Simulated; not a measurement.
# C4Pr2B4H3MgK, a composed functional: a self-consistent calculation at fixed positions

Program: an electronic-structure code (development build), plane waves with its own PAW datasets. The cell is a stack of two films. It was generated, and needn't be a real material.

## Input

Lengths are in Å, energies in eV and positions fractional. Keys for the starting density, mixing and convergence are left out.

```yaml
crystal:
  lattice:
    - [3.915074, -0.003005, 0.071017]
    - [0.004244, -5.612496, 0.032042]
    - [0.161368, -0.051547, 8.702017]
  atoms:
    - { symbol: C, position: [0.241451, 0.194812, 0.235007] }
    - { symbol: C, position: [0.246631, 0.693522, 0.338138] }
    - { symbol: C, position: [0.234904, 0.873776, 0.05491] }
    - { symbol: C, position: [0.24701, 0.374254, 0.518768] }
    - { symbol: Pr, position: [0.74451, 0.535856, 0.138851] }
    - { symbol: Pr, position: [0.752805, 0.029578, 0.432786] }
    - { symbol: B, position: [0.242835, 0.391479, 0.35075] }
    - { symbol: B, position: [0.250604, 0.892529, 0.226114] }
    - { symbol: B, position: [0.232543, 0.673873, 0.505163] }
    - { symbol: B, position: [0.238651, 0.17215, 0.059052] }
    - { symbol: H, position: [0.201787, 0.590605, 0.698079] }
    - { symbol: H, position: [0.207328, 0.088688, 0.694678] }
    - { symbol: H, position: [0.703718, 0.834257, 0.867659] }
    - { symbol: Mg, position: [0.202848, 0.8351, 0.861882] }
    - { symbol: K, position: [0.71514, 0.337382, 0.863273] }
kpoints:
  mp_grid: { grid: [5, 3, 2], shift: [0.0, 0.5, 0.5] }
magnetization:
  spin_polarized: false
scf:
  occupations: { method: methfessel_paxton, width: 0.1308 }
hamiltonian:
  pseudopotentials: { kind: paw }
  xc: { exchange: r2scan, correlation: pbesol }
basis:
  ecutwfc: 500
```

## Result

- Free energy: -19070.0586 eV per cell, -1271.3372 eV per atom (its zero depends on the PAW datasets)
- Energy extrapolated to zero smearing: -19070.0583 eV per cell
- Valence electrons: 76
- k-points at the start of the run: 15
- Spin: not polarised

Electrons near each atom are the smooth valence density's integral over a sphere (radii in Å: C 1.06, Pr 1.40, B 1.15, H 0.66, Mg 1.40, K 1.40). The spheres may overlap, only waves up to 11 Å⁻¹ are summed, and the values aren't ionic charges.

| Atom | Electrons |
|---|---|
| C 1 | 4.34 |
| C 2 | 4.45 |
| C 3 | 4.24 |
| C 4 | 3.97 |
| Pr 5 | 10.46 |
| Pr 6 | 10.39 |
| B 7 | 3.97 |
| B 8 | 3.97 |
| B 9 | 3.27 |
| B 10 | 3.23 |
| H 11 | 0.60 |
| H 12 | 0.58 |
| H 13 | 0.66 |
| Mg 14 | 9.81 |
| K 15 | 8.00 |

Long-wave Fourier components of the smooth valence density, as its integral over the cell times exp(-iG·r), in electrons:

| h k l | d, Å | Re | Im |
|---|---|---|---|
| 0 0 1 | 8.697 | 5.25 | -11.1 |
| 0 1 0 | 5.612 | 1.22 | 2.44 |
| 0 1 1 | 4.741 | -5.13 | 6.31 |
| 0 1 -1 | 4.691 | -3.50 | 2.20 |
| 0 0 2 | 4.349 | 2.44 | 11.7 |
| 1 0 0 | 3.913 | 2.12 | -6.98 |
| 1 0 1 | 3.619 | 0.98 | 1.07 |
| 1 0 -1 | 3.521 | -0.60 | -0.51 |
| 0 1 2 | 3.457 | 1.77 | 7.91 |
| 0 1 -2 | 3.418 | 4.85 | -9.60 |
| 1 1 0 | 3.212 | 11.5 | -3.29 |
| 1 -1 0 | 3.208 | -7.49 | -8.62 |
| 1 1 1 | 3.049 | 5.02 | -8.18 |
| 1 -1 1 | 3.033 | -0.10 | -26.3 |

This state isn't known to be the ground state.
